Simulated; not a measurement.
# Ba2BiSiO6, PBE: a self-consistent calculation at fixed positions

Program: an electronic-structure code (development build), plane waves with its own PAW datasets. The cell is a known structure type with other elements put in, then strained and with its atoms displaced. It was generated, and needn't be a real material.

## Input

Lengths are in Å, energies in eV and positions fractional. Keys for the starting density, mixing and convergence are left out.

```yaml
crystal:
  lattice:
    - [0.038634, 6.082852, 0.119615]
    - [2.985474, -2.937509, 4.273161]
    - [2.986661, 2.976458, -4.223929]
  atoms:
    - { symbol: Ba, position: [0.263255, 0.745818, 0.238276] }
    - { symbol: Ba, position: [0.754649, 0.2631, 0.781998] }
    - { symbol: Bi, position: [0.980182, 0.981351, 0.993512] }
    - { symbol: Si, position: [0.482856, 0.503414, 0.502487] }
    - { symbol: O, position: [0.260427, 0.356487, 0.817885] }
    - { symbol: O, position: [0.74091, 0.661267, 0.224347] }
    - { symbol: O, position: [0.247886, 0.242435, 0.269888] }
    - { symbol: O, position: [0.318544, 0.759864, 0.693645] }
    - { symbol: O, position: [0.750855, 0.745675, 0.693018] }
    - { symbol: O, position: [0.664677, 0.237072, 0.332332] }
kpoints:
  mp_grid: { grid: [4, 4, 4], shift: [0.0, 0.0, 0.0] }
magnetization:
  spin_polarized: false
scf:
  occupations: { method: fermi_dirac }
  lower_state_search: "off"
hamiltonian:
  pseudopotentials: { kind: paw }
  xc: pbe
basis:
  ecutwfc: 420
```

## Result

- Free energy: -28341.4776 eV per cell, -2834.1478 eV per atom (its zero depends on the PAW datasets)
- Energy extrapolated to zero smearing: -28341.3963 eV per cell
- Valence electrons: 75
- k-points at the start of the run: 36
- Spin: not polarised

Electrons near each atom are the smooth valence density's integral over a sphere (radii in Å: Ba 1.40, Bi 1.40, Si 1.40, O 0.95). The spheres may overlap, only waves up to 11 Å⁻¹ are summed, and the values aren't ionic charges.

| Atom | Electrons |
|---|---|
| Ba 1 | 7.41 |
| Ba 2 | 7.38 |
| Bi 3 | 12.60 |
| Si 4 | 4.29 |
| O 5 | 5.59 |
| O 6 | 5.63 |
| O 7 | 5.59 |
| O 8 | 5.66 |
| O 9 | 5.60 |
| O 10 | 5.58 |

Long-wave Fourier components of the smooth valence density, as its integral over the cell times exp(-iG·r), in electrons:

| h k l | d, Å | Re | Im |
|---|---|---|---|
| 1 0 0 | 5.060 | 2.93 | 0.89 |
| 0 1 0 | 4.935 | 2.81 | 1.73 |
| 0 0 1 | 4.879 | 6.61 | 0.00 |
| 1 -1 1 | 4.877 | 3.10 | 0.37 |
| 0 1 -1 | 4.306 | 10.4 | -0.37 |
| 1 0 1 | 4.287 | 11.1 | 0.31 |
| 1 -1 0 | 4.234 | 10.9 | 0.32 |
| 1 1 0 | 3.095 | 7.37 | 1.94 |
| 1 0 -1 | 3.047 | 10.3 | -2.02 |
| 2 -1 1 | 3.039 | 7.46 | -1.10 |
| 1 -2 1 | 2.991 | 9.35 | 0.14 |
| 0 1 1 | 2.986 | 3.51 | -1.21 |
| 1 -1 2 | 2.984 | 6.54 | -0.88 |
| 1 1 -1 | 2.636 | 5.06 | 0.36 |

This state isn't known to be the ground state.
